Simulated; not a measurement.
# Br8Ti2, PBE: a self-consistent calculation at fixed positions

Program: an electronic-structure code (development build), plane waves with its own PAW datasets. The cell is a known structure type with other elements put in, then strained and with its atoms displaced. It was generated, and needn't be a real material.

## Input

Lengths are in Å, energies in eV and positions fractional. Keys for the starting density, mixing and convergence are left out.

```yaml
crystal:
  lattice:
    - [6.18535, 3.781746, -0.014667]
    - [6.065082, -3.58488, 0.003807]
    - [0.07775, 0.01685, -6.409767]
  atoms:
    - { symbol: Br, position: [0.27508, 0.969177, 0.624454] }
    - { symbol: Br, position: [0.026853, 0.733389, 0.919587] }
    - { symbol: Br, position: [0.753806, 0.971231, 0.366491] }
    - { symbol: Br, position: [0.005692, 0.214913, 0.071871] }
    - { symbol: Br, position: [0.473278, 0.264445, 0.934977] }
    - { symbol: Br, position: [0.736729, 0.505049, 0.578221] }
    - { symbol: Br, position: [0.527047, 0.712834, 0.077326] }
    - { symbol: Br, position: [0.266468, 0.479137, 0.420226] }
    - { symbol: Ti, position: [0.342702, 0.653894, 0.763057] }
    - { symbol: Ti, position: [0.661876, 0.338426, 0.248237] }
kpoints:
  mp_grid: { grid: [3, 3, 3], shift: [0.0, 0.0, 0.5] }
magnetization:
  spin_polarized: false
scf:
  occupations: { method: fermi_dirac }
  lower_state_search: "off"
hamiltonian:
  pseudopotentials: { kind: paw }
  xc: pbe
basis:
  ecutwfc: 420
```

## Result

- Free energy: -27275.7296 eV per cell, -2727.5730 eV per atom (its zero depends on the PAW datasets)
- Energy extrapolated to zero smearing: -27275.7287 eV per cell
- Valence electrons: 80
- k-points at the start of the run: 14
- Spin: not polarised

Electrons near each atom are the smooth valence density's integral over a sphere (radii in Å: Br 1.40, Ti 1.40). The spheres may overlap, only waves up to 11 Å⁻¹ are summed, and the values aren't ionic charges.

| Atom | Electrons |
|---|---|
| Br 1 | 6.15 |
| Br 2 | 6.09 |
| Br 3 | 6.03 |
| Br 4 | 6.03 |
| Br 5 | 6.08 |
| Br 6 | 6.05 |
| Br 7 | 6.10 |
| Br 8 | 6.04 |
| Ti 9 | 11.05 |
| Ti 10 | 10.71 |

Long-wave Fourier components of the smooth valence density, as its integral over the cell times exp(-iG·r), in electrons:

| h k l | d, Å | Re | Im |
|---|---|---|---|
| 0 0 1 | 6.410 | 3.49 | -0.45 |
| 1 0 0 | 6.402 | -12.8 | -0.92 |
| 0 1 0 | 6.222 | -12.5 | 1.22 |
| 1 1 0 | 6.122 | 21.3 | 0.30 |
| 1 0 1 | 4.555 | 19.5 | -1.58 |
| 1 0 -1 | 4.505 | -17.9 | -1.02 |
| 0 1 1 | 4.470 | -15.4 | -1.50 |
| 0 1 -1 | 4.459 | 16.3 | 0.29 |
| 1 1 1 | 4.456 | 4.76 | 0.67 |
| 1 1 -1 | 4.399 | -0.54 | -0.03 |
| 1 -1 0 | 3.682 | -3.72 | 0.32 |
| 2 1 0 | 3.620 | -5.71 | 0.16 |
| 1 2 0 | 3.522 | -8.49 | -0.78 |
| 0 0 2 | 3.205 | -4.20 | 0.97 |

This state isn't known to be the ground state.
